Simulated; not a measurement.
# In2O6Si2, HSE06: a self-consistent calculation at fixed positions

Program: an electronic-structure code (development build), plane waves with its own PAW datasets. The cell is a known structure type with other elements put in, at an estimated volume. It was generated, and needn't be a real material.

## Input

Lengths are in Å, energies in eV and positions fractional. Keys for the starting density, mixing and convergence are left out.

```yaml
crystal:
  lattice:
    - [2.544138, 4.406572, 0.0]
    - [-2.544138, 4.406572, 0.0]
    - [-2.544138, 1.468854, 5.430507]
  atoms:
    - { symbol: In, position: [0.0, 0.0, 0.0] }
    - { symbol: In, position: [0.5, 0.0, 0.5] }
    - { symbol: O, position: [0.9638, 0.7862, 0.75] }
    - { symbol: O, position: [0.25, 0.2138, 0.75] }
    - { symbol: O, position: [0.5362, 0.5, 0.75] }
    - { symbol: O, position: [0.0362, 0.2138, 0.25] }
    - { symbol: O, position: [0.75, 0.7862, 0.25] }
    - { symbol: O, position: [0.4638, 0.5, 0.25] }
    - { symbol: Si, position: [0.25, 0.5, 0.75] }
    - { symbol: Si, position: [0.75, 0.5, 0.25] }
kpoints:
  mp_grid: { grid: [3, 3, 2], shift: [0, 0, 0] }
magnetization:
  spin_polarized: false
scf:
  occupations: { method: fermi_dirac }
hamiltonian:
  pseudopotentials: { kind: paw }
  xc: hse06
basis:
  ecutwfc: 420
```

## Result

The hybrid ran on the mesh above. Its free energy and density were then corrected to a 4×5×4 mesh, by adding the change that a PBE run showed between the two meshes.

- Free energy: -15877.7386 eV per cell, -1587.7739 eV per atom (its zero depends on the PAW datasets)
- Valence electrons: 70
- k-points at the start of the run: 8
- Spin: not polarised

Electrons near each atom are the smooth valence density's integral over a sphere (radii in Å: In 1.40, O 0.95, Si 1.40). The spheres may overlap, only waves up to 11 Å⁻¹ are summed, and the values aren't ionic charges.

| Atom | Electrons |
|---|---|
| In 1 | 11.42 |
| In 2 | 11.42 |
| O 3 | 5.98 |
| O 4 | 5.98 |
| O 5 | 5.98 |
| O 6 | 5.98 |
| O 7 | 5.98 |
| O 8 | 5.98 |
| Si 9 | 8.83 |
| Si 10 | 8.83 |

Long-wave Fourier components of the smooth valence density, as its integral over the cell times exp(-iG·r), in electrons:

| h k l | d, Å | Re | Im |
|---|---|---|---|
| 0 1 0 | 3.876 | 9.13 | 0.00 |
| 1 0 -1 | 3.876 | 9.12 | 0.00 |
| 1 1 1 | 3.876 | 9.12 | 0.00 |
| 0 1 2 | 2.991 | 22.0 | 0.00 |
| 1 0 1 | 2.991 | 22.0 | 0.00 |
| 1 1 -1 | 2.991 | 22.0 | 0.00 |
| 0 0 2 | 2.715 | -13.4 | 0.00 |
| 1 2 1 | 2.544 | 2.96 | 0.00 |
| 1 -1 -1 | 2.544 | 2.96 | 0.00 |
| 2 1 0 | 2.544 | 2.96 | 0.00 |
| 1 2 0 | 2.304 | -17.5 | 0.00 |
| 1 -1 -2 | 2.304 | -17.5 | 0.00 |
| 2 1 -1 | 2.304 | 17.5 | 0.00 |
| 1 2 2 | 2.304 | 17.5 | 0.00 |

This state isn't known to be the ground state.
